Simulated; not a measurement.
# P2Cs2Mn2, PBE with spin-orbit coupling: a self-consistent calculation at fixed positions

Program: an electronic-structure code (development build), plane waves with its own PAW datasets. The cell is strained, with displaced atoms. It was generated, and needn't be a real material.

## Input

Lengths are in Å, energies in eV and positions fractional. Keys for the starting density, mixing and convergence are left out.

```yaml
crystal:
  lattice:
    - [4.226418, 0.01723, -0.031259]
    - [0.01723, 4.448521, -0.034081]
    - [-0.063811, -0.069571, 9.131444]
  atoms:
    - { symbol: P, position: [0.979381, 0.530587, 0.136882] }
    - { symbol: P, position: [0.51352, 0.994697, 0.851305] }
    - { symbol: Cs, position: [0.02824, 0.5186, 0.660631] }
    - { symbol: Cs, position: [0.511916, 0.996293, 0.345603] }
    - { symbol: Mn, position: [0.010369, 0.981525, 0.000843] }
    - { symbol: Mn, position: [0.480719, 0.516161, 0.994598] }
kpoints:
  mp_grid: { grid: [4, 4, 2], shift: [0.5, 0.0, 0.5] }
magnetization:
  noncollinear: true
  spin_orbit: true
scf:
  occupations: { method: cold, width: 0.0844 }
hamiltonian:
  pseudopotentials: { kind: paw_fr }
  xc: pbe
basis:
  ecutwfc: 420
```

## Result

- Free energy: -20658.9635 eV per cell, -3443.1606 eV per atom (its zero depends on the PAW datasets)
- Energy extrapolated to zero smearing: -20658.9624 eV per cell
- Valence electrons: 58
- k-points at the start of the run: 16
- Spin: spinor wavefunctions, with every site's spin moment under 0.01 μB

Electrons near each atom are the smooth valence density's integral over a sphere (radii in Å: P 1.39, Cs 1.40, Mn 1.40). The spheres may overlap, only waves up to 11 Å⁻¹ are summed, and the values aren't ionic charges.

| Atom | Electrons |
|---|---|
| P 1 | 4.48 |
| P 2 | 4.42 |
| Cs 3 | 6.70 |
| Cs 4 | 6.69 |
| Mn 5 | 14.29 |
| Mn 6 | 14.27 |

Long-wave Fourier components of the smooth valence density, as the integral over the cell of the density times exp(-iG·r), in electrons:

| h k l | d, Å | Re | Im |
|---|---|---|---|
| 0 0 1 | 9.130 | 25.9 | 0.80 |
| 0 0 2 | 4.565 | 19.2 | 0.75 |
| 0 1 0 | 4.448 | 0.07 | 4.21 |
| 1 0 0 | 4.226 | -0.01 | -2.14 |
| 0 1 -1 | 4.023 | -0.26 | 6.42 |
| 0 1 1 | 3.975 | -0.38 | -0.96 |
| 1 0 -1 | 3.856 | -0.67 | -4.19 |
| 1 0 1 | 3.814 | 1.45 | 0.93 |
| 0 1 -2 | 3.210 | -0.61 | -7.16 |
| 0 1 2 | 3.162 | 0.46 | 11.1 |
| 1 0 -2 | 3.123 | 0.72 | 8.44 |
| 1 0 2 | 3.079 | -0.41 | -12.0 |
| 1 1 0 | 3.076 | 11.1 | 2.06 |
| 1 -1 0 | 3.052 | 10.7 | 0.53 |

A later search on this cell and these settings reached a state 414 meV per atom lower, so the state above isn't the ground state.
